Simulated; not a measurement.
# Ni2, a composed functional: a self-consistent calculation at fixed positions

Program: an electronic-structure code (development build), plane waves with its own PAW datasets. The cell is a known structure type with other elements put in, then strained and with its atoms displaced. It was generated, and needn't be a real material.

## Input

Lengths are in Å, energies in eV and positions fractional. Keys for the starting density, mixing and convergence are left out.

```yaml
crystal:
  lattice:
    - [2.926019, -0.000262, 0.001206]
    - [-0.000262, 2.922584, 0.000756]
    - [0.001206, 0.000756, 2.924412]
  atoms:
    - { symbol: Ni, position: [0.4613, 0.43112, 0.575308] }
    - { symbol: Ni, position: [0.939547, 0.007321, 0.998917] }
kpoints:
  mp_grid: { grid: [6, 6, 6], shift: [0.5, 0.5, 0.0] }
magnetization:
  spin_polarized: false
scf:
  occupations: { method: fermi_dirac, width: 0.0313 }
  lower_state_search: "off"
hamiltonian:
  pseudopotentials: { kind: paw }
  xc:
    exchange: { pbe: { weight: 1.0, kappa: 0.964, mu: 0.1457 } }
    correlation: { pbe: { weight: 1.0, beta: 0.0336 } }
basis:
  ecutwfc: 420
```

## Result

- Free energy: -11637.7031 eV per cell, -5818.8515 eV per atom (its zero depends on the PAW datasets)
- Energy extrapolated to zero smearing: -11637.6950 eV per cell
- Valence electrons: 36
- k-points at the start of the run: 108
- Spin: not polarised

Electrons near each atom are the smooth valence density's integral over a sphere (radii in Å: Ni 1.38). The spheres may overlap, only waves up to 11 Å⁻¹ are summed, and the values aren't ionic charges.

| Atom | Electrons |
|---|---|
| Ni 1 | 17.70 |
| Ni 2 | 17.70 |

Long-wave Fourier components of the smooth valence density, as its integral over the cell times exp(-iG·r), in electrons:

| h k l | d, Å | Re | Im |
|---|---|---|---|
| 1 0 0 | 2.926 | -0.56 | 1.75 |
| 0 0 1 | 2.924 | 1.48 | 6.24 |
| 0 1 0 | 2.923 | 1.23 | -6.27 |
| 1 0 1 | 2.069 | 20.4 | 1.60 |
| 1 -1 0 | 2.068 | 20.3 | 2.41 |
| 0 1 1 | 2.068 | 21.4 | -0.85 |
| 1 1 0 | 2.068 | 18.5 | 10.2 |
| 1 0 -1 | 2.068 | 18.1 | 11.0 |
| 0 1 -1 | 2.067 | 17.3 | 7.87 |
| 1 1 1 | 1.689 | -0.33 | 1.19 |
| 1 -1 1 | 1.689 | 1.07 | 9.25 |
| 1 -1 -1 | 1.688 | -0.42 | 1.14 |
| 1 1 -1 | 1.688 | 4.80 | -5.28 |
| 2 0 0 | 1.463 | 12.2 | 8.80 |

This state isn't known to be the ground state.
